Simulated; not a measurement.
# Au2InLu, BLYP: a self-consistent calculation at fixed positions

Program: an electronic-structure code (development build), plane waves with its own PAW datasets. The cell is strained, with displaced atoms. It was generated, and needn't be a real material.

## Input

Lengths are in Å, energies in eV and positions fractional. Keys for the starting density, mixing and convergence are left out.

```yaml
crystal:
  lattice:
    - [-0.011784, 3.422789, 3.436642]
    - [3.442011, -0.025364, 3.450222]
    - [3.419217, 3.413577, -0.002571]
  atoms:
    - { symbol: Au, position: [0.230572, 0.312179, 0.232023] }
    - { symbol: Au, position: [0.759232, 0.766844, 0.75707] }
    - { symbol: In, position: [0.97413, 0.032747, 0.976177] }
    - { symbol: Lu, position: [0.467981, 0.537673, 0.521879] }
kpoints:
  mp_grid: { grid: [5, 5, 5], shift: [0.0, 0.5, 0.0] }
magnetization:
  spin_polarized: false
scf:
  occupations: { method: fermi_dirac }
  lower_state_search: "off"
hamiltonian:
  pseudopotentials: { kind: paw }
  xc: blyp
basis:
  ecutwfc: 420
```

## Result

- Free energy: -46724.0004 eV per cell, -11681.0001 eV per atom (its zero depends on the PAW datasets)
- Energy extrapolated to zero smearing: -46723.9727 eV per cell
- Valence electrons: 76
- k-points at the start of the run: 63
- Spin: not polarised

Electrons near each atom are the smooth valence density's integral over a sphere (radii in Å: Au 1.40, In 1.40, Lu 1.40). The spheres may overlap, only waves up to 11 Å⁻¹ are summed, and the values aren't ionic charges.

| Atom | Electrons |
|---|---|
| Au 1 | 17.96 |
| Au 2 | 17.97 |
| In 3 | 11.55 |
| Lu 4 | 22.93 |

Long-wave Fourier components of the smooth valence density, as its integral over the cell times exp(-iG·r), in electrons:

| h k l | d, Å | Re | Im |
|---|---|---|---|
| 0 1 0 | 3.993 | -14.0 | 3.72 |
| 1 0 0 | 3.972 | -7.55 | -2.36 |
| 0 0 1 | 3.958 | -8.07 | 4.17 |
| 1 1 1 | 3.954 | -10.9 | 4.50 |
| 1 1 0 | 3.445 | 1.36 | 4.62 |
| 0 1 1 | 3.436 | 0.08 | -1.70 |
| 1 0 1 | 3.431 | 0.72 | 2.05 |
| 1 -1 0 | 2.440 | 36.8 | 13.6 |
| 1 2 1 | 2.437 | 36.7 | -14.3 |
| 0 1 -1 | 2.437 | 38.2 | -8.73 |
| 1 0 -1 | 2.429 | 38.8 | 4.95 |
| 2 1 1 | 2.425 | 39.0 | -0.76 |
| 1 1 2 | 2.416 | 38.2 | -5.71 |
| 1 2 0 | 2.082 | -5.15 | 0.97 |

This state isn't known to be the ground state.
